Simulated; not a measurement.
# Mo2Cu4, PBE: a self-consistent calculation at fixed positions

Program: an electronic-structure code (development build), plane waves with its own PAW datasets. The cell is a known structure type with other elements put in, then strained and with its atoms displaced. It was generated, and needn't be a real material.

## Input

Lengths are in Å, energies in eV and positions fractional. Keys for the starting density, mixing and convergence are left out.

```yaml
crystal:
  lattice:
    - [-0.141222, 3.428467, 3.461417]
    - [3.490039, -0.096441, 3.416636]
    - [3.466359, 3.360007, -0.072762]
  atoms:
    - { symbol: Mo, position: [0.011782, 0.993231, 0.990468] }
    - { symbol: Mo, position: [0.256656, 0.265361, 0.244355] }
    - { symbol: Cu, position: [0.629512, 0.620588, 0.633518] }
    - { symbol: Cu, position: [0.119051, 0.632606, 0.635264] }
    - { symbol: Cu, position: [0.634587, 0.643703, 0.125576] }
    - { symbol: Cu, position: [0.618881, 0.124106, 0.637565] }
kpoints:
  mp_grid: { grid: [5, 5, 5], shift: [0.5, 0.0, 0.5] }
magnetization:
  spin_polarized: false
scf:
  occupations: { method: fermi_dirac }
  lower_state_search: "off"
hamiltonian:
  pseudopotentials: { kind: paw }
  xc: pbe
basis:
  ecutwfc: 420
```

## Result

- Free energy: -36411.0748 eV per cell, -6068.5125 eV per atom (its zero depends on the PAW datasets)
- Energy extrapolated to zero smearing: -36410.9820 eV per cell
- Valence electrons: 104
- k-points at the start of the run: 63
- Spin: not polarised

Electrons near each atom are the smooth valence density's integral over a sphere (radii in Å: Mo 1.40, Cu 1.40). The spheres may overlap, only waves up to 11 Å⁻¹ are summed, and the values aren't ionic charges.

| Atom | Electrons |
|---|---|
| Mo 1 | 12.29 |
| Mo 2 | 12.26 |
| Cu 3 | 18.88 |
| Cu 4 | 18.90 |
| Cu 5 | 18.89 |
| Cu 6 | 18.87 |

Long-wave Fourier components of the smooth valence density, as its integral over the cell times exp(-iG·r), in electrons:

| h k l | d, Å | Re | Im |
|---|---|---|---|
| 1 0 0 | 4.123 | -12.5 | 13.3 |
| 0 1 0 | 4.056 | -12.3 | 15.1 |
| 0 0 1 | 4.018 | -10.5 | 15.8 |
| 1 1 1 | 3.909 | -14.6 | -9.96 |
| 0 1 1 | 3.544 | 0.85 | 1.43 |
| 1 1 0 | 3.474 | -3.19 | 1.17 |
| 1 0 1 | 3.439 | -0.48 | -0.05 |
| 1 -1 0 | 2.529 | 12.4 | -1.94 |
| 1 0 -1 | 2.524 | 12.3 | -0.02 |
| 0 1 -1 | 2.456 | 12.0 | 0.78 |
| 1 2 1 | 2.440 | 11.0 | -5.47 |
| 2 1 1 | 2.433 | 11.4 | -2.63 |
| 1 1 2 | 2.412 | 11.7 | 0.63 |
| 1 -1 -1 | 2.175 | 18.9 | 23.7 |

This state isn't known to be the ground state.
